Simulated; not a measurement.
# AlRu3, a composed functional: a self-consistent calculation at fixed positions

Program: an electronic-structure code (development build), plane waves with its own PAW datasets. The cell is a known structure type with other elements put in, at an estimated volume. It was generated, and needn't be a real material.

## Input

Lengths are in Å, energies in eV and positions fractional. Keys for the starting density, mixing and convergence are left out.

```yaml
crystal:
  lattice:
    - [0.0, 3.841857, 0.0]
    - [3.841857, 0.0, 0.0]
    - [1.920929, 1.920929, -3.473517]
  atoms:
    - { symbol: Al, position: [0.0, 0.0, 0.0] }
    - { symbol: Ru, position: [0.75, 0.25, 0.5] }
    - { symbol: Ru, position: [0.25, 0.75, 0.5] }
    - { symbol: Ru, position: [0.5, 0.5, 0.0] }
kpoints:
  mp_grid: { grid: [3, 3, 3], shift: [0, 0, 0] }
magnetization:
  spin_polarized: false
scf:
  occupations: { method: fermi_dirac, width: 0.0147 }
hamiltonian:
  pseudopotentials: { kind: paw }
  xc:
    exchange: pbe
    correlation: pbe
    exx: { coeff: 0.293, omega: 0.181 }
basis:
  ecutwfc: 420
```

## Result

The hybrid ran on the mesh above. Its free energy and density were then corrected to a 5×5×5 mesh, by adding the change that a PBE run showed between the two meshes.

- Free energy: -18179.9903 eV per cell, -4544.9976 eV per atom (its zero depends on the PAW datasets)
- Valence electrons: 51
- k-points at the start of the run: 6
- Spin: not polarised

Electrons near each atom are the smooth valence density's integral over a sphere (radii in Å: Al 1.40, Ru 1.40). The spheres may overlap, only waves up to 11 Å⁻¹ are summed, and the values aren't ionic charges.

| Atom | Electrons |
|---|---|
| Al 1 | 2.79 |
| Ru 2 | 15.61 |
| Ru 3 | 15.61 |
| Ru 4 | 15.60 |

Long-wave Fourier components of the smooth valence density, as its integral over the cell times exp(-iG·r), in electrons:

| h k l | d, Å | Re | Im |
|---|---|---|---|
| 0 0 1 | 3.474 | -10.0 | 0.00 |
| 0 1 0 | 3.362 | -9.81 | 0.00 |
| 0 1 1 | 3.362 | -9.81 | 0.00 |
| 1 0 0 | 3.362 | -9.81 | 0.00 |
| 1 0 1 | 3.362 | -9.81 | 0.00 |
| 1 1 1 | 2.717 | -8.51 | 0.00 |
| 1 -1 0 | 2.717 | -8.51 | 0.00 |
| 1 1 0 | 2.140 | 19.1 | 0.00 |
| 1 -1 1 | 2.140 | 19.1 | 0.00 |
| 1 -1 -1 | 2.140 | 19.1 | 0.00 |
| 1 1 2 | 2.140 | 19.1 | 0.00 |
| 0 1 -1 | 1.983 | -5.80 | 0.00 |
| 1 0 -1 | 1.983 | -5.80 | 0.00 |
| 0 1 2 | 1.983 | -5.80 | 0.00 |

This state isn't known to be the ground state.
